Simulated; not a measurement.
# Tl3Yb, PBEsol: a self-consistent calculation at fixed positions

Program: an electronic-structure code (development build), plane waves with its own PAW datasets. The cell is strained, with displaced atoms. It was generated, and needn't be a real material.

## Input

Lengths are in Å, energies in eV and positions fractional. Keys for the starting density, mixing and convergence are left out.

```yaml
crystal:
  lattice:
    - [4.682685, 0.022491, 0.093744]
    - [0.022491, 4.690082, 0.056284]
    - [0.093744, 0.056284, 4.835183]
  atoms:
    - { symbol: Tl, position: [0.006473, 0.465033, 0.472009] }
    - { symbol: Tl, position: [0.526195, 0.998212, 0.545513] }
    - { symbol: Tl, position: [0.574034, 0.481296, 0.989232] }
    - { symbol: Yb, position: [0.993364, 0.995626, 0.999647] }
kpoints:
  mp_grid: { grid: [4, 4, 4], shift: [0.0, 0.0, 0.5] }
magnetization:
  spin_polarized: false
scf:
  occupations: { method: fermi_dirac, width: 0.0134 }
  lower_state_search: "off"
hamiltonian:
  pseudopotentials: { kind: paw }
  xc: pbesol
basis:
  ecutwfc: 420
```

## Result

- Free energy: -47564.3003 eV per cell, -11891.0751 eV per atom (its zero depends on the PAW datasets)
- Energy extrapolated to zero smearing: -47564.2988 eV per cell
- Valence electrons: 63
- k-points at the start of the run: 32
- Spin: not polarised

Electrons near each atom are the smooth valence density's integral over a sphere (radii in Å: Tl 1.40, Yb 1.40). The spheres may overlap, only waves up to 11 Å⁻¹ are summed, and the values aren't ionic charges.

| Atom | Electrons |
|---|---|
| Tl 1 | 11.34 |
| Tl 2 | 11.34 |
| Tl 3 | 11.37 |
| Yb 4 | 22.05 |

Long-wave Fourier components of the smooth valence density, as its integral over the cell times exp(-iG·r), in electrons:

| h k l | d, Å | Re | Im |
|---|---|---|---|
| 0 0 1 | 4.831 | 10.8 | 1.78 |
| 0 1 0 | 4.689 | 10.5 | -2.62 |
| 1 0 0 | 4.680 | 11.4 | 6.43 |
| 1 0 1 | 3.429 | 9.63 | -0.62 |
| 0 1 1 | 3.405 | 9.54 | 4.21 |
| 1 1 0 | 3.327 | 9.40 | -1.58 |
| 0 1 -1 | 3.326 | 10.0 | -1.89 |
| 1 -1 0 | 3.298 | 8.77 | -0.60 |
| 1 0 -1 | 3.297 | 10.8 | 7.13 |
| 1 1 1 | 2.799 | 33.5 | -1.12 |
| 1 -1 1 | 2.738 | 32.6 | -6.07 |
| 1 -1 -1 | 2.710 | 31.8 | -5.42 |
| 1 1 -1 | 2.685 | 32.8 | -0.59 |
| 0 0 2 | 2.416 | 28.6 | -0.25 |

This state isn't known to be the ground state.
